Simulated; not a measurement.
# Y2Se6Ag2Ba2, PBE: a self-consistent calculation at fixed positions

Program: an electronic-structure code (development build), plane waves with its own PAW datasets. The cell is strained, with displaced atoms. It was generated, and needn't be a real material.

## Input

Lengths are in Å, energies in eV and positions fractional. Keys for the starting density, mixing and convergence are left out.

```yaml
crystal:
  lattice:
    - [4.343686, -0.000722, -0.001779]
    - [2.173038, -7.115139, 0.006036]
    - [0.004465, 0.010501, -10.822071]
  atoms:
    - { symbol: "Y", position: [0.029174, 0.993523, 0.021023] }
    - { symbol: "Y", position: [0.933911, 0.012038, 0.523323] }
    - { symbol: Se, position: [0.691377, 0.707545, 0.959535] }
    - { symbol: Se, position: [0.397136, 0.254327, 0.447662] }
    - { symbol: Se, position: [0.370994, 0.265734, 0.059462] }
    - { symbol: Se, position: [0.55826, 0.734188, 0.570523] }
    - { symbol: Ag, position: [0.477569, 0.921075, 0.768034] }
    - { symbol: Ag, position: [0.431151, 0.081195, 0.259116] }
    - { symbol: Se, position: [0.079227, 0.885122, 0.265698] }
    - { symbol: Se, position: [0.958559, 0.15323, 0.737737] }
    - { symbol: Ba, position: [0.198636, 0.501366, 0.745758] }
    - { symbol: Ba, position: [0.759762, 0.519291, 0.256031] }
kpoints:
  mp_grid: { grid: [4, 3, 2], shift: [0.0, 0.5, 0.5] }
magnetization:
  spin_polarized: false
scf:
  occupations: { method: methfessel_paxton, width: 0.012 }
  lower_state_search: "off"
hamiltonian:
  pseudopotentials: { kind: paw }
  xc: pbe
total_charge: 1
basis:
  ecutwfc: 420
```

## Result

- Free energy: -67617.8273 eV per cell, -5634.8189 eV per atom (its zero depends on the PAW datasets)
- Energy extrapolated to zero smearing: -67617.8271 eV per cell
- Valence electrons: 175
- k-points at the start of the run: 12
- Spin: not polarised

Electrons near each atom are the smooth valence density's integral over a sphere (radii in Å: Y 1.40, Se 1.40, Ag 1.40, Ba 1.40). The spheres may overlap, only waves up to 11 Å⁻¹ are summed, and the values aren't ionic charges.

| Atom | Electrons |
|---|---|
| Y 1 | 8.72 |
| Y 2 | 8.89 |
| Se 3 | 14.98 |
| Se 4 | 15.15 |
| Se 5 | 15.04 |
| Se 6 | 15.06 |
| Ag 7 | 18.16 |
| Ag 8 | 18.29 |
| Se 9 | 15.17 |
| Se 10 | 15.18 |
| Ba 11 | 7.33 |
| Ba 12 | 7.28 |

Long-wave Fourier components of the smooth valence density, as its integral over the cell times exp(-iG·r), in electrons:

| h k l | d, Å | Re | Im |
|---|---|---|---|
| 0 0 1 | 10.822 | -1.50 | 0.01 |
| 0 1 0 | 7.115 | 45.8 | -2.42 |
| 0 1 -1 | 5.950 | 9.85 | 6.50 |
| 0 1 1 | 5.940 | -17.3 | -0.29 |
| 0 0 2 | 5.411 | -15.0 | -3.29 |
| 0 1 -2 | 4.311 | -22.5 | -0.34 |
| 0 1 2 | 4.303 | -24.9 | 2.08 |
| 1 1 0 | 4.155 | -23.7 | -12.0 |
| 1 0 0 | 4.154 | -25.5 | -9.96 |
| 1 0 1 | 3.880 | -9.70 | 4.04 |
| 1 1 1 | 3.879 | 14.9 | 0.17 |
| 1 1 -1 | 3.878 | -34.2 | -1.92 |
| 1 0 -1 | 3.876 | 20.0 | 0.95 |
| 0 0 3 | 3.607 | 9.43 | -0.30 |

This state isn't known to be the ground state.
